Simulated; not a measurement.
# RbF3Co, r2SCAN0: a self-consistent calculation at fixed positions

Program: an electronic-structure code (development build), plane waves with its own PAW datasets. The cell is a known structure type with other elements put in, at an estimated volume. It was generated, and needn't be a real material.

## Input

Lengths are in Å, energies in eV and positions fractional. Keys for the starting density, mixing and convergence are left out.

```yaml
crystal:
  lattice:
    - [4.183493, 0.0, 0.0]
    - [0.0, 4.183493, 0.0]
    - [0.0, 0.0, 4.183493]
  atoms:
    - { symbol: Rb, position: [0.0, 0.0, 0.0], spin: 0.0 }
    - { symbol: F, position: [0.5, 0.5, 0.0], spin: 0.0 }
    - { symbol: F, position: [0.0, 0.5, 0.5], spin: 0.0 }
    - { symbol: F, position: [0.5, 0.0, 0.5], spin: 0.0 }
    - { symbol: Co, position: [0.5, 0.5, 0.5], spin: 3.0 }
kpoints:
  mp_grid: { grid: [3, 3, 3], shift: [0, 0, 0] }
magnetization:
  spin_polarized: true
scf:
  occupations: { method: methfessel_paxton, width: 0.0254 }
hamiltonian:
  pseudopotentials: { kind: paw }
  xc: r2scan0
basis:
  ecutwfc: 500
```

## Result

The hybrid ran on the mesh above. Its free energy and density were then corrected to a 4×4×4 mesh, by adding the change that an r2SCAN run showed between the two meshes.

- Free energy: -10840.4466 eV per cell, -2168.0893 eV per atom (its zero depends on the PAW datasets)
- Valence electrons: 47
- Spin: collinear
- Total spin moment of the cell: about 3.0 μB

Electrons near each atom are the smooth valence density's integral over a sphere (radii in Å: Rb 1.40, F 0.96, Co 1.39). The spheres may overlap, only waves up to 11 Å⁻¹ are summed, and the values aren't ionic charges. The spin moments are the program's own, from other spheres that don't overlap.

| Atom | Electrons | Spin moment, μB |
|---|---|---|
| Rb 1 | 7.42 | 0.00 |
| F 2 | 6.77 | 0.05 |
| F 3 | 6.77 | 0.05 |
| F 4 | 6.77 | 0.05 |
| Co 5 | 16.10 | 2.72 |

Long-wave Fourier components of the smooth valence density, as its integral over the cell times exp(-iG·r), in electrons:

| h k l | d, Å | Re | Im |
|---|---|---|---|
| 0 0 1 | 4.184 | -14.5 | 0.00 |
| 0 1 0 | 4.184 | -14.5 | 0.00 |
| 1 0 0 | 4.184 | -14.5 | 0.00 |
| 0 1 1 | 2.958 | 10.9 | 0.00 |
| 0 1 -1 | 2.958 | 10.9 | 0.00 |
| 1 0 1 | 2.958 | 10.9 | 0.00 |
| 1 0 -1 | 2.958 | 10.9 | 0.00 |
| 1 1 0 | 2.958 | 10.9 | 0.00 |
| 1 -1 0 | 2.958 | 10.9 | 0.00 |
| 1 1 1 | 2.415 | 6.35 | 0.00 |
| 1 1 -1 | 2.415 | 6.35 | 0.00 |
| 1 -1 1 | 2.415 | 6.35 | 0.00 |
| 1 -1 -1 | 2.415 | 6.32 | 0.00 |
| 0 0 2 | 2.092 | 24.7 | 0.00 |

This state isn't known to be the ground state. A hybrid can settle in a wrong state on a partly filled d or f shell, so these values are doubtful.
